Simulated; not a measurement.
# Pd2La, r2SCAN with spin-orbit coupling: a self-consistent calculation at fixed positions

Program: an electronic-structure code (development build), plane waves with its own PAW datasets. The cell is a known structure type with other elements put in, at an estimated volume. It was generated, and needn't be a real material.

## Input

Lengths are in Å, energies in eV and positions fractional. Keys for the starting density, mixing and convergence are left out.

```yaml
crystal:
  lattice:
    - [0.0, 4.127749, 0.0]
    - [4.127749, 0.0, 0.0]
    - [2.063875, 2.063875, -4.808961]
  atoms:
    - { symbol: Pd, position: [0.75, 0.25, 0.5] }
    - { symbol: Pd, position: [0.25, 0.75, 0.5] }
    - { symbol: La, position: [0.0, 0.0, 0.0] }
kpoints:
  mp_grid: { grid: [5, 5, 4], shift: [0.5, 0.5, 0.5] }
magnetization:
  noncollinear: true
  spin_orbit: true
scf:
  occupations: { method: fermi_dirac }
hamiltonian:
  pseudopotentials: { kind: paw_fr }
  xc: r2scan
basis:
  ecutwfc: 500
```

## Result

- Free energy: -20208.9947 eV per cell, -6736.3316 eV per atom (its zero depends on the PAW datasets)
- Energy extrapolated to zero smearing: -20208.9578 eV per cell
- Valence electrons: 47
- k-points at the start of the run: 30
- Spin: spinor wavefunctions, with every site's spin moment under 0.01 μB

Electrons near each atom are the smooth valence density's integral over a sphere (radii in Å: Pd 1.40, La 1.40). The spheres may overlap, only waves up to 11 Å⁻¹ are summed, and the values aren't ionic charges.

| Atom | Electrons |
|---|---|
| Pd 1 | 17.19 |
| Pd 2 | 17.19 |
| La 3 | 8.11 |

Long-wave Fourier components of the smooth valence density, as its integral over the cell times exp(-iG·r), in electrons:

| h k l | d, Å | Re | Im |
|---|---|---|---|
| 0 0 1 | 4.809 | -23.4 | 0.00 |
| 0 1 0 | 3.793 | 5.51 | 0.00 |
| 0 1 1 | 3.793 | 5.51 | 0.00 |
| 1 0 0 | 3.793 | 5.51 | 0.00 |
| 1 0 1 | 3.793 | 5.51 | 0.00 |
| 1 1 1 | 2.919 | -18.9 | 0.00 |
| 1 -1 0 | 2.919 | -18.9 | 0.00 |
| 0 1 -1 | 2.532 | 2.84 | 0.00 |
| 1 0 -1 | 2.532 | 2.84 | 0.00 |
| 0 1 2 | 2.532 | 2.84 | 0.00 |
| 1 0 2 | 2.532 | 2.84 | 0.00 |
| 1 1 0 | 2.495 | 22.5 | 0.00 |
| 1 1 2 | 2.495 | 22.5 | 0.00 |
| 1 -1 1 | 2.495 | 22.5 | 0.00 |

This state isn't known to be the ground state.
